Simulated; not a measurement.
# KTmS2, PBE: a self-consistent calculation at fixed positions

Program: an electronic-structure code (development build), plane waves with its own PAW datasets. The cell matches entry 2020015 of the Crystallography Open Database, at 1.046 times its volume per atom.

## Input

Lengths are in Å, energies in eV and positions fractional. Keys for the starting density, mixing and convergence are left out.

```yaml
crystal:
  lattice:
    - [2.018097, 3.495443, 0.0]
    - [-2.018097, 3.495443, 0.0]
    - [0.0, -2.330296, 7.390365]
  atoms:
    - { symbol: K, position: [0.0, 0.0, 0.0] }
    - { symbol: Tm, position: [0.5, 0.5, 0.5] }
    - { symbol: S, position: [0.23376, 0.23376, 0.70128] }
    - { symbol: S, position: [0.76624, 0.76624, 0.29872] }
kpoints:
  mp_grid: { grid: [5, 5, 3], shift: [0.5, 0.5, 0.0] }
magnetization:
  spin_polarized: false
scf:
  occupations: { method: fermi_dirac }
  lower_state_search: "off"
hamiltonian:
  pseudopotentials: { kind: paw }
  xc: pbe
basis:
  ecutwfc: 420
```

## Result

- Free energy: -16259.9100 eV per cell, -4064.9775 eV per atom (its zero depends on the PAW datasets)
- Energy extrapolated to zero smearing: -16259.6970 eV per cell
- Valence electrons: 44
- k-points at the start of the run: 24
- Spin: not polarised

Electrons near each atom are the smooth valence density's integral over a sphere (radii in Å: K 1.40, Tm 1.40, S 1.32). The spheres may overlap, only waves up to 11 Å⁻¹ are summed, and the values aren't ionic charges.

| Atom | Electrons |
|---|---|
| K 1 | 7.88 |
| Tm 2 | 20.77 |
| S 3 | 5.33 |
| S 4 | 5.33 |

Long-wave Fourier components of the smooth valence density, as its integral over the cell times exp(-iG·r), in electrons:

| h k l | d, Å | Re | Im |
|---|---|---|---|
| 0 0 1 | 7.390 | -16.5 | 0.00 |
| 0 0 2 | 3.695 | 17.4 | 0.00 |
| 0 1 0 | 3.453 | -10.5 | 0.00 |
| 1 0 0 | 3.453 | -10.5 | 0.00 |
| 1 1 -1 | 3.453 | -10.5 | 0.00 |
| 0 1 -1 | 3.334 | 15.9 | 0.00 |
| 1 0 -1 | 3.334 | 15.9 | 0.00 |
| 1 1 0 | 3.334 | 15.9 | 0.00 |
| 1 1 -2 | 2.957 | 25.4 | 0.00 |
| 0 1 1 | 2.957 | 25.4 | 0.00 |
| 1 0 1 | 2.957 | 25.4 | 0.00 |
| 0 1 -2 | 2.745 | -8.06 | 0.00 |
| 1 0 -2 | 2.745 | -8.06 | 0.00 |
| 1 1 1 | 2.745 | -8.06 | 0.00 |

This state isn't known to be the ground state.
